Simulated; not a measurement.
# Ni2F4, r2SCAN +U: a self-consistent calculation at fixed positions

Program: an electronic-structure code (development build), plane waves with its own PAW datasets. The cell matches entry 2100985 of the Crystallography Open Database, at 1.039 times its volume per atom.

## Input

Lengths are in Å, energies in eV and positions fractional. Keys for the starting density, mixing and convergence are left out.

```yaml
crystal:
  lattice:
    - [4.709042, 0.0, 0.0]
    - [0.0, 4.709042, 0.0]
    - [0.0, 0.0, 3.122955]
  atoms:
    - { symbol: Ni, position: [0.0, 0.0, 0.0], spin: 2.0 }
    - { symbol: Ni, position: [0.5, 0.5, 0.5], spin: -2.0 }
    - { symbol: F, position: [0.30356, 0.30356, 0.0], spin: 0.0 }
    - { symbol: F, position: [0.19644, 0.80356, 0.5], spin: 0.0 }
    - { symbol: F, position: [0.69644, 0.69644, 0.0], spin: 0.0 }
    - { symbol: F, position: [0.80356, 0.19644, 0.5], spin: 0.0 }
kpoints:
  mp_grid: { grid: [4, 4, 6], shift: [0.0, 0.0, 0.5] }
magnetization:
  spin_polarized: true
scf:
  occupations: { method: fermi_dirac }
hamiltonian:
  pseudopotentials: { kind: paw }
  xc: r2scan
  hubbard:
    projectors: all-electron-ortho-atomic
    sites:
      - { species: Ni, l: d, u_eff: 2.62 }
      - { species: F, l: p, u_eff: 0.0 }
    v: [{ species: [Ni, F], l: [d, p], v: 1.27, r_cut: 2.426 }]
basis:
  ecutwfc: 500
```

## Result

- Free energy: -14931.3646 eV per cell, -2488.5608 eV per atom (its zero depends on the PAW datasets)
- Energy extrapolated to zero smearing: -14931.3646 eV per cell
- Valence electrons: 64
- k-points at the start of the run: 21
- Spin: collinear
- Total spin moment of the cell: about 0.0 μB

Electrons near each atom are the smooth valence density's integral over a sphere (radii in Å: Ni 1.38, F 0.96). The spheres may overlap, only waves up to 11 Å⁻¹ are summed, and the values aren't ionic charges. The spin moments are the program's own, from other spheres that don't overlap.

| Atom | Electrons | Spin moment, μB |
|---|---|---|
| Ni 1 | 17.44 | 1.73 |
| Ni 2 | 17.44 | -1.73 |
| F 3 | 6.76 | -0.03 |
| F 4 | 6.76 | 0.03 |
| F 5 | 6.76 | -0.03 |
| F 6 | 6.76 | 0.03 |

Long-wave Fourier components of the smooth valence density, as its integral over the cell times exp(-iG·r), in electrons:

| h k l | d, Å | Re | Im |
|---|---|---|---|
| 1 1 0 | 3.330 | 30.4 | 0.00 |
| 1 -1 0 | 3.330 | 30.4 | 0.00 |
| 0 1 1 | 2.603 | 18.4 | 0.00 |
| 0 1 -1 | 2.603 | 18.4 | 0.00 |
| 1 0 1 | 2.603 | 18.4 | 0.00 |
| 1 0 -1 | 2.603 | 18.4 | 0.00 |
| 0 2 0 | 2.354 | 9.05 | 0.00 |
| 2 0 0 | 2.354 | 9.05 | 0.00 |
| 1 1 1 | 2.278 | -16.2 | 0.00 |
| 1 1 -1 | 2.278 | -16.2 | 0.00 |
| 1 -1 1 | 2.278 | 16.2 | 0.00 |
| 1 -1 -1 | 2.278 | 16.2 | 0.00 |
| 1 2 0 | 2.106 | 9.94 | 0.00 |
| 1 -2 0 | 2.106 | -9.94 | 0.00 |

This state isn't known to be the ground state.
